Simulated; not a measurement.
# Ge2Hf4, HSE06: a self-consistent calculation at fixed positions

Program: an electronic-structure code (development build), plane waves with its own PAW datasets. The cell is a known structure type with other elements put in, at an estimated volume. It was generated, and needn't be a real material.

## Input

Lengths are in Å, energies in eV and positions fractional. Keys for the starting density, mixing and convergence are left out.

```yaml
crystal:
  lattice:
    - [0.0, 0.0, 5.286305]
    - [3.340138, -3.340138, 2.643153]
    - [3.340138, 3.340138, -2.643153]
  atoms:
    - { symbol: Ge, position: [0.25, 0.0, 0.0] }
    - { symbol: Ge, position: [0.75, 0.0, 0.0] }
    - { symbol: Hf, position: [0.66, 0.5, 0.82] }
    - { symbol: Hf, position: [0.16, 0.18, 0.5] }
    - { symbol: Hf, position: [0.34, 0.5, 0.18] }
    - { symbol: Hf, position: [0.84, 0.82, 0.5] }
kpoints:
  mp_grid: { grid: [3, 2, 2], shift: [0, 0, 0] }
magnetization:
  spin_polarized: false
scf:
  occupations: { method: fermi_dirac }
hamiltonian:
  pseudopotentials: { kind: paw }
  xc: hse06
basis:
  ecutwfc: 420
```

## Result

The hybrid ran on the mesh above. Its free energy and density were then corrected to a 4×4×4 mesh, by adding the change that a PBE run showed between the two meshes.

- Free energy: -71482.5522 eV per cell, -11913.7587 eV per atom (its zero depends on the PAW datasets)
- Valence electrons: 132
- k-points at the start of the run: 6
- Spin: not polarised

Electrons near each atom are the smooth valence density's integral over a sphere (radii in Å: Ge 1.40, Hf 1.40). The spheres may overlap, only waves up to 11 Å⁻¹ are summed, and the values aren't ionic charges.

| Atom | Electrons |
|---|---|
| Ge 1 | 13.43 |
| Ge 2 | 13.43 |
| Hf 3 | 23.88 |
| Hf 4 | 23.88 |
| Hf 5 | 23.88 |
| Hf 6 | 23.88 |

Long-wave Fourier components of the smooth valence density, as its integral over the cell times exp(-iG·r), in electrons:

| h k l | d, Å | Re | Im |
|---|---|---|---|
| 0 0 1 | 4.724 | -1.35 | 0.00 |
| 0 1 0 | 4.724 | -1.35 | 0.00 |
| 0 1 1 | 3.340 | -10.9 | 0.00 |
| 0 1 -1 | 3.340 | -10.9 | 0.00 |
| 2 1 -1 | 2.643 | 45.1 | 0.00 |
| 1 0 1 | 2.601 | -47.6 | 0.00 |
| 1 0 -2 | 2.601 | 47.6 | 0.00 |
| 1 1 -2 | 2.601 | -47.6 | 0.00 |
| 1 1 1 | 2.601 | 47.6 | 0.00 |
| 1 2 0 | 2.601 | -47.6 | 0.00 |
| 1 2 -1 | 2.601 | 47.6 | 0.00 |
| 1 -1 0 | 2.601 | 47.6 | 0.00 |
| 1 -1 -1 | 2.601 | -47.6 | 0.00 |
| 0 0 2 | 2.362 | 27.0 | 0.00 |

This state isn't known to be the ground state.
